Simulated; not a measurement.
# Ga2Y2Au2, HSE06: a self-consistent calculation at fixed positions

Program: an electronic-structure code (development build), plane waves with its own PAW datasets. The cell is a known structure type with other elements put in, at an estimated volume. It was generated, and needn't be a real material.

## Input

Lengths are in Å, energies in eV and positions fractional. Keys for the starting density, mixing and convergence are left out.

```yaml
crystal:
  lattice:
    - [4.371565, 0.0, 0.0]
    - [-2.185783, 3.78589, 0.0]
    - [0.0, 0.0, 7.693058]
  atoms:
    - { symbol: Ga, position: [0.3333, 0.6667, 0.775] }
    - { symbol: Ga, position: [0.6666, 0.3333, 0.275] }
    - { symbol: "Y", position: [0.0, 0.0, 0.0] }
    - { symbol: "Y", position: [0.0, 0.0, 0.5] }
    - { symbol: Au, position: [0.3333, 0.6667, 0.234] }
    - { symbol: Au, position: [0.6666, 0.3333, 0.734] }
kpoints:
  mp_grid: { grid: [3, 3, 1], shift: [0, 0, 0] }
magnetization:
  spin_polarized: false
scf:
  occupations: { method: fermi_dirac }
hamiltonian:
  pseudopotentials: { kind: paw }
  xc: hse06
basis:
  ecutwfc: 420
```

## Result

The hybrid ran on the mesh above. Its free energy and density were then corrected to a 5×5×3 mesh, by adding the change that a PBE run showed between the two meshes.

- Free energy: -41578.7093 eV per cell, -6929.7849 eV per atom (its zero depends on the PAW datasets)
- Valence electrons: 86
- k-points at the start of the run: 4
- Spin: not polarised

Electrons near each atom are the smooth valence density's integral over a sphere (radii in Å: Ga 1.40, Y 1.40, Au 1.40). The spheres may overlap, only waves up to 11 Å⁻¹ are summed, and the values aren't ionic charges.

| Atom | Electrons |
|---|---|
| Ga 1 | 12.27 |
| Ga 2 | 12.27 |
| Y 3 | 8.75 |
| Y 4 | 8.75 |
| Au 5 | 18.07 |
| Au 6 | 18.07 |

Long-wave Fourier components of the smooth valence density, as its integral over the cell times exp(-iG·r), in electrons:

| h k l | d, Å | Re | Im |
|---|---|---|---|
| 0 0 2 | 3.846 | -33.8 | 0.74 |
| 0 1 0 | 3.786 | -11.0 | 0.00 |
| 1 0 0 | 3.786 | -11.0 | -0.01 |
| 1 -1 0 | 3.786 | -11.0 | -0.01 |
| 0 1 1 | 3.397 | 5.75 | 4.91 |
| 0 1 -1 | 3.397 | -5.75 | 4.91 |
| 1 0 1 | 3.397 | -5.75 | -4.91 |
| 1 0 -1 | 3.397 | 5.75 | -4.90 |
| 1 -1 1 | 3.397 | 5.75 | 4.91 |
| 1 -1 -1 | 3.397 | -5.75 | 4.90 |
| 0 1 2 | 2.698 | 27.5 | -0.55 |
| 0 1 -2 | 2.698 | 27.5 | 0.55 |
| 1 0 2 | 2.698 | 27.5 | -0.55 |
| 1 0 -2 | 2.698 | 27.5 | 0.56 |

This state isn't known to be the ground state.
